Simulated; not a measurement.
# Dy2O6RuW, LDA: a self-consistent calculation at fixed positions

Program: an electronic-structure code (development build), plane waves with its own PAW datasets. The cell is a known structure type with other elements put in, at an estimated volume. It was generated, and needn't be a real material.

## Input

Lengths are in Å, energies in eV and positions fractional. Keys for the starting density, mixing and convergence are left out.

```yaml
crystal:
  lattice:
    - [0.0, 3.897989, 3.897989]
    - [3.897989, 0.0, 3.897989]
    - [3.897989, 3.897989, 0.0]
  atoms:
    - { symbol: Dy, position: [0.25, 0.25, 0.25] }
    - { symbol: Dy, position: [0.75, 0.75, 0.75] }
    - { symbol: O, position: [0.75, 0.25, 0.25] }
    - { symbol: O, position: [0.25, 0.75, 0.25] }
    - { symbol: O, position: [0.25, 0.75, 0.75] }
    - { symbol: O, position: [0.75, 0.25, 0.75] }
    - { symbol: O, position: [0.25, 0.25, 0.75] }
    - { symbol: O, position: [0.75, 0.75, 0.25] }
    - { symbol: Ru, position: [0.0, 0.0, 0.0] }
    - { symbol: W, position: [0.5, 0.5, 0.5] }
kpoints:
  mp_grid: { grid: [4, 4, 4], shift: [0.0, 0.0, 0.0] }
magnetization:
  spin_polarized: true
  magnetic_field: 41.55
scf:
  occupations: { method: fermi_dirac, width: 0.0258 }
hamiltonian:
  pseudopotentials: { kind: paw }
  xc: lda
basis:
  ecutwfc: 420
```

## Result

- Free energy: -40007.0932 eV per cell, -4000.7093 eV per atom (its zero depends on the PAW datasets)
- Energy extrapolated to zero smearing: -40007.0762 eV per cell
- Valence electrons: 106
- k-points at the start of the run: 36 (the crystal's symmetry wasn't imposed)
- Spin: collinear
- Total spin moment of the cell: about 8.7 μB

Electrons near each atom are the smooth valence density's integral over a sphere (radii in Å: Dy 1.40, O 0.95, Ru 1.40, W 1.40). The spheres may overlap, only waves up to 11 Å⁻¹ are summed, and the values aren't ionic charges. The spin moments are the program's own, from other spheres that don't overlap.

| Atom | Electrons | Spin moment, μB |
|---|---|---|
| Dy 1 | 17.77 | 4.34 |
| Dy 2 | 17.77 | 4.34 |
| O 3 | 5.76 | 0.00 |
| O 4 | 5.76 | 0.00 |
| O 5 | 5.76 | 0.00 |
| O 6 | 5.76 | 0.00 |
| O 7 | 5.76 | 0.00 |
| O 8 | 5.76 | 0.00 |
| Ru 9 | 16.27 | -0.01 |
| W 10 | 13.51 | 0.00 |

Long-wave Fourier components of the smooth valence density, as its integral over the cell times exp(-iG·r), in electrons:

| h k l | d, Å | Re | Im |
|---|---|---|---|
| 0 0 1 | 4.501 | 2.39 | 0.00 |
| 0 1 0 | 4.501 | 2.39 | 0.00 |
| 1 0 0 | 4.501 | 2.39 | 0.00 |
| 1 1 1 | 4.501 | 2.39 | 0.00 |
| 0 1 1 | 3.898 | 1.38 | 0.00 |
| 1 0 1 | 3.898 | 1.38 | 0.00 |
| 1 1 0 | 3.898 | 1.38 | 0.00 |
| 1 2 1 | 2.756 | 30.8 | 0.00 |
| 2 1 1 | 2.756 | 30.8 | 0.00 |
| 0 1 -1 | 2.756 | 30.8 | 0.00 |
| 1 0 -1 | 2.756 | 30.8 | 0.00 |
| 1 1 2 | 2.756 | 30.8 | 0.00 |
| 1 -1 0 | 2.756 | 30.8 | 0.00 |
| 0 1 2 | 2.351 | 2.16 | 0.00 |

This state isn't known to be the ground state. An open f shell has many self-consistent states, and a run often ends in a higher one.
